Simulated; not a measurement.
# Sc8O16Cu7, PBE: a self-consistent calculation at fixed positions

Program: an electronic-structure code (development build), plane waves with its own PAW datasets. The cell is a crystal's, with a point defect. It was generated, and needn't be a real material.

## Input

Lengths are in Å, energies in eV and positions fractional. Keys for the starting density, mixing and convergence are left out.

```yaml
crystal:
  lattice:
    - [4.788046, 2.751648, 0.002885]
    - [-3.202778, 5.521911, -0.010299]
    - [0.014109, -0.012738, 11.162422]
  atoms:
    - { symbol: Sc, position: [0.986468, 0.033724, 0.993512] }
    - { symbol: Sc, position: [0.038527, 0.480944, 0.003334] }
    - { symbol: Sc, position: [0.503032, 0.776636, 0.992081] }
    - { symbol: Sc, position: [0.477427, 0.229737, 0.012063] }
    - { symbol: Sc, position: [0.00688, 0.970999, 0.500023] }
    - { symbol: Sc, position: [0.03059, 0.523419, 0.512184] }
    - { symbol: Sc, position: [0.499394, 0.737822, 0.494909] }
    - { symbol: Sc, position: [0.471425, 0.264151, 0.514197] }
    - { symbol: O, position: [0.145409, 0.233145, 0.097559] }
    - { symbol: O, position: [0.11588, 0.74904, 0.094883] }
    - { symbol: O, position: [0.680488, 0.016464, 0.090804] }
    - { symbol: O, position: [0.664339, 0.523731, 0.079444] }
    - { symbol: O, position: [0.344096, 0.493078, 0.582062] }
    - { symbol: O, position: [0.318395, 0.977874, 0.584313] }
    - { symbol: O, position: [0.854972, 0.263712, 0.612547] }
    - { symbol: O, position: [0.833693, 0.744359, 0.578135] }
    - { symbol: O, position: [0.134524, 0.242564, 0.410664] }
    - { symbol: O, position: [0.200696, 0.746736, 0.41263] }
    - { symbol: O, position: [0.655137, 0.97547, 0.425978] }
    - { symbol: O, position: [0.66179, 0.493191, 0.420139] }
    - { symbol: O, position: [0.350871, 0.506807, 0.91086] }
    - { symbol: O, position: [0.356346, 0.005827, 0.920088] }
    - { symbol: O, position: [0.853297, 0.227131, 0.900831] }
    - { symbol: O, position: [0.83498, 0.763102, 0.910982] }
    - { symbol: Cu, position: [0.169757, 0.758781, 0.261152] }
    - { symbol: Cu, position: [0.65857, 0.997403, 0.258491] }
    - { symbol: Cu, position: [0.711048, 0.486422, 0.259596] }
    - { symbol: Cu, position: [0.340424, 0.493346, 0.733601] }
    - { symbol: Cu, position: [0.367009, 0.031101, 0.742025] }
    - { symbol: Cu, position: [0.888861, 0.243621, 0.749067] }
    - { symbol: Cu, position: [0.824303, 0.747581, 0.744596] }
kpoints:
  mp_grid: { grid: [3, 3, 2], shift: [0.0, 0.0, 0.0] }
magnetization:
  spin_polarized: false
scf:
  occupations: { method: fermi_dirac }
  lower_state_search: "off"
hamiltonian:
  pseudopotentials: { kind: paw }
  xc: pbe
total_charge: -2
basis:
  ecutwfc: 420
```

## Result

- Free energy: -72546.9812 eV per cell, -2340.2252 eV per atom (its zero depends on the PAW datasets)
- Energy extrapolated to zero smearing: -72546.8883 eV per cell
- Valence electrons: 319
- k-points at the start of the run: 10
- Spin: not polarised

Electrons near each atom are the smooth valence density's integral over a sphere (radii in Å: Sc 1.40, O 0.95, Cu 1.40). The spheres may overlap, only waves up to 11 Å⁻¹ are summed, and the values aren't ionic charges.

| Atom | Electrons |
|---|---|
| Sc 1 | 10.93 |
| Sc 2 | 10.19 |
| Sc 3 | 10.41 |
| Sc 4 | 10.41 |
| Sc 5 | 10.45 |
| Sc 6 | 10.52 |
| Sc 7 | 10.98 |
| Sc 8 | 10.39 |
| O 9 | 5.77 |
| O 10 | 5.71 |
| O 11 | 5.82 |
| O 12 | 5.69 |
| O 13 | 6.06 |
| O 14 | 5.83 |
| O 15 | 5.94 |
| O 16 | 5.90 |
| O 17 | 5.64 |
| O 18 | 5.97 |
| O 19 | 5.81 |
| O 20 | 5.81 |
| O 21 | 5.75 |
| O 22 | 5.88 |
| O 23 | 5.93 |
| O 24 | 5.75 |
| Cu 25 | 19.31 |
| Cu 26 | 18.84 |
| Cu 27 | 18.73 |
| Cu 28 | 19.23 |
| Cu 29 | 18.85 |
| Cu 30 | 20.51 |
| Cu 31 | 18.95 |

Long-wave Fourier components of the smooth valence density, as its integral over the cell times exp(-iG·r), in electrons:

| h k l | d, Å | Re | Im |
|---|---|---|---|
| 0 0 1 | 11.162 | -7.52 | 20.4 |
| 0 1 0 | 6.383 | 3.40 | 13.6 |
| 0 0 2 | 5.581 | -9.35 | -3.58 |
| 0 1 -1 | 5.549 | -14.4 | -6.91 |
| 0 1 1 | 5.534 | 28.1 | -9.80 |
| 1 0 0 | 5.522 | -3.30 | 10.6 |
| 1 0 1 | 4.952 | 18.1 | 9.40 |
| 1 0 -1 | 4.948 | -12.8 | -0.61 |
| 0 1 -2 | 4.208 | 5.78 | -11.4 |
| 0 1 2 | 4.195 | -5.56 | -2.97 |
| 1 -1 0 | 4.185 | -10.4 | 0.42 |
| 1 1 0 | 4.168 | 0.03 | 4.83 |
| 1 0 2 | 3.928 | -1.88 | -20.3 |
| 1 0 -2 | 3.924 | 6.25 | -17.8 |

This state isn't known to be the ground state.
